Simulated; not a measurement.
# Tl2S4Au2, r2SCAN: a self-consistent calculation at fixed positions

Program: an electronic-structure code (development build), plane waves with its own PAW datasets. The cell is a known structure type with other elements put in, at an estimated volume. It was generated, and needn't be a real material.

## Input

Lengths are in Å, energies in eV and positions fractional. Keys for the starting density, mixing and convergence are left out.

```yaml
crystal:
  lattice:
    - [0.0, 5.747817, 0.0]
    - [5.747817, 0.0, 0.0]
    - [2.873908, 2.873908, -5.753471]
  atoms:
    - { symbol: Tl, position: [0.5, 0.5, 0.0] }
    - { symbol: Tl, position: [0.25, 0.75, 0.5] }
    - { symbol: S, position: [0.375, 0.315, 0.75] }
    - { symbol: S, position: [0.685, 0.125, 0.25] }
    - { symbol: S, position: [0.875, 0.935, 0.75] }
    - { symbol: S, position: [0.065, 0.625, 0.25] }
    - { symbol: Au, position: [0.0, 0.0, 0.0] }
    - { symbol: Au, position: [0.75, 0.25, 0.5] }
kpoints:
  mp_grid: { grid: [4, 4, 3], shift: [0.5, 0.5, 0.0] }
magnetization:
  spin_polarized: false
scf:
  occupations: { method: gaussian, width: 0.1624 }
  lower_state_search: "off"
hamiltonian:
  pseudopotentials: { kind: paw }
  xc: r2scan
basis:
  ecutwfc: 500
```

## Result

- Free energy: -52866.8291 eV per cell, -6608.3536 eV per atom (its zero depends on the PAW datasets)
- Energy extrapolated to zero smearing: -52866.8073 eV per cell
- Valence electrons: 88
- k-points at the start of the run: 16
- Spin: not polarised

Electrons near each atom are the smooth valence density's integral over a sphere (radii in Å: Tl 1.40, S 1.32, Au 1.40). The spheres may overlap, only waves up to 11 Å⁻¹ are summed, and the values aren't ionic charges.

| Atom | Electrons |
|---|---|
| Tl 1 | 11.23 |
| Tl 2 | 11.23 |
| S 3 | 5.48 |
| S 4 | 5.48 |
| S 5 | 5.48 |
| S 6 | 5.48 |
| Au 7 | 18.24 |
| Au 8 | 18.24 |

Long-wave Fourier components of the smooth valence density, as its integral over the cell times exp(-iG·r), in electrons:

| h k l | d, Å | Re | Im |
|---|---|---|---|
| 0 1 0 | 5.142 | 8.10 | -8.10 |
| 0 1 1 | 5.142 | 8.10 | 8.10 |
| 1 0 0 | 5.142 | 8.10 | 8.10 |
| 1 0 1 | 5.142 | 8.10 | -8.10 |
| 1 1 0 | 3.320 | 40.6 | 11.3 |
| 1 -1 1 | 3.320 | 40.6 | 11.3 |
| 1 -1 -1 | 3.320 | 40.6 | -11.3 |
| 1 1 2 | 3.320 | 40.6 | -11.3 |
| 0 1 2 | 3.191 | 3.48 | -3.48 |
| 1 0 2 | 3.191 | 3.48 | 3.48 |
| 0 1 -1 | 3.191 | 3.48 | 3.48 |
| 1 0 -1 | 3.191 | 3.48 | -3.48 |
| 0 0 2 | 2.877 | 26.2 | 0.00 |
| 0 2 1 | 2.874 | 27.3 | 0.00 |

This state isn't known to be the ground state.
